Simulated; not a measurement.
# Na4AgTlAs2, a composed functional: a self-consistent calculation at fixed positions

Program: an electronic-structure code (development build), plane waves with its own PAW datasets. The cell is a crystal's, with a point defect. It was generated, and needn't be a real material.

## Input

Lengths are in Å, energies in eV and positions fractional. Keys for the starting density, mixing and convergence are left out.

```yaml
crystal:
  lattice:
    - [4.60053, 3.790786, -0.010797]
    - [4.623024, -3.81765, 0.013643]
    - [-0.00181, 0.018563, -5.894899]
  atoms:
    - { symbol: Na, position: [0.672079, 0.956088, 0.75337] }
    - { symbol: Na, position: [0.332774, 0.049653, 0.216951] }
    - { symbol: Na, position: [0.982326, 0.677293, 0.286649] }
    - { symbol: Na, position: [0.039943, 0.298229, 0.769363] }
    - { symbol: Ag, position: [0.492817, 0.537445, 0.997451] }
    - { symbol: Tl, position: [0.483975, 0.464071, 0.494157] }
    - { symbol: As, position: [0.206122, 0.776682, 0.723481] }
    - { symbol: As, position: [0.815916, 0.182529, 0.25147] }
kpoints:
  mp_grid: { grid: [3, 3, 3], shift: [0.5, 0.0, 0.5] }
magnetization:
  spin_polarized: false
scf:
  occupations: { method: gaussian, width: 0.0439 }
  lower_state_search: "off"
hamiltonian:
  pseudopotentials: { kind: paw }
  xc: { exchange: b88, correlation: lda }
basis:
  ecutwfc: 420
```

## Result

- Free energy: -35054.4213 eV per cell, -4381.8027 eV per atom (its zero depends on the PAW datasets)
- Energy extrapolated to zero smearing: -35054.4178 eV per cell
- Valence electrons: 98
- k-points at the start of the run: 14
- Spin: not polarised

Electrons near each atom are the smooth valence density's integral over a sphere (radii in Å: Na 1.40, Ag 1.40, Tl 1.40, As 1.40). The spheres may overlap, only waves up to 11 Å⁻¹ are summed, and the values aren't ionic charges.

| Atom | Electrons |
|---|---|
| Na 1 | 8.21 |
| Na 2 | 8.24 |
| Na 3 | 8.24 |
| Na 4 | 8.22 |
| Ag 5 | 18.05 |
| Tl 6 | 11.42 |
| As 7 | 14.04 |
| As 8 | 13.95 |

Long-wave Fourier components of the smooth valence density, as its integral over the cell times exp(-iG·r), in electrons:

| h k l | d, Å | Re | Im |
|---|---|---|---|
| 0 0 1 | 5.895 | 4.76 | -0.05 |
| 0 1 0 | 5.886 | -9.74 | 1.76 |
| 1 0 0 | 5.852 | -10.5 | -3.50 |
| 1 1 0 | 4.612 | 30.8 | 1.92 |
| 0 1 -1 | 4.176 | 9.44 | 2.64 |
| 1 0 1 | 4.163 | 3.98 | -0.94 |
| 0 1 1 | 4.154 | -17.8 | -0.70 |
| 1 0 -1 | 4.144 | -20.6 | 1.97 |
| 1 -1 0 | 3.804 | -1.60 | 7.05 |
| 1 1 -1 | 3.633 | 2.39 | -8.51 |
| 1 1 1 | 3.631 | 4.54 | -8.63 |
| 1 -1 1 | 3.206 | -6.65 | 5.78 |
| 1 -1 -1 | 3.187 | 21.0 | 6.92 |
| 0 0 2 | 2.947 | -25.1 | -0.06 |

This state isn't known to be the ground state.
